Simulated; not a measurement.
# RhHo, PBE: a self-consistent calculation at fixed positions

Program: an electronic-structure code (development build), plane waves with its own PAW datasets. The cell is a known structure type with other elements put in, at an estimated volume. It was generated, and needn't be a real material.

## Input

Lengths are in Å, energies in eV and positions fractional. Keys for the starting density, mixing and convergence are left out.

```yaml
crystal:
  lattice:
    - [3.393054, 0.0, 0.0]
    - [0.0, 3.393054, 0.0]
    - [0.0, 0.0, 3.393054]
  atoms:
    - { symbol: Rh, position: [0.0, 0.0, 0.0] }
    - { symbol: Ho, position: [0.5, 0.5, 0.5] }
kpoints:
  mp_grid: { grid: [5, 5, 5], shift: [0.5, 0.5, 0.5] }
magnetization:
  spin_polarized: false
scf:
  occupations: { method: cold, width: 0.0157 }
  lower_state_search: "off"
hamiltonian:
  pseudopotentials: { kind: paw }
  xc: pbe
basis:
  ecutwfc: 420
```

## Result

- Free energy: -17720.6933 eV per cell, -8860.3467 eV per atom (its zero depends on the PAW datasets)
- Energy extrapolated to zero smearing: -17720.6933 eV per cell
- Valence electrons: 38
- k-points at the start of the run: 10
- Spin: not polarised

Electrons near each atom are the smooth valence density's integral over a sphere (radii in Å: Rh 1.40, Ho 1.40). The spheres may overlap, only waves up to 11 Å⁻¹ are summed, and the values aren't ionic charges.

| Atom | Electrons |
|---|---|
| Rh 1 | 16.20 |
| Ho 2 | 19.12 |

Long-wave Fourier components of the smooth valence density, as its integral over the cell times exp(-iG·r), in electrons:

| h k l | d, Å | Re | Im |
|---|---|---|---|
| 0 0 1 | 3.393 | -2.88 | 0.00 |
| 0 1 0 | 3.393 | -2.88 | 0.00 |
| 1 0 0 | 3.393 | -2.88 | 0.00 |
| 0 1 1 | 2.399 | 19.9 | 0.00 |
| 0 1 -1 | 2.399 | 19.9 | 0.00 |
| 1 0 1 | 2.399 | 19.9 | 0.00 |
| 1 0 -1 | 2.399 | 19.9 | 0.00 |
| 1 1 0 | 2.399 | 19.9 | 0.00 |
| 1 -1 0 | 2.399 | 19.9 | 0.00 |
| 1 1 1 | 1.959 | -2.76 | 0.00 |
| 1 1 -1 | 1.959 | -2.76 | 0.00 |
| 1 -1 1 | 1.959 | -2.76 | 0.00 |
| 1 -1 -1 | 1.959 | -2.76 | 0.00 |
| 0 0 2 | 1.696 | 12.4 | 0.00 |

This state isn't known to be the ground state.
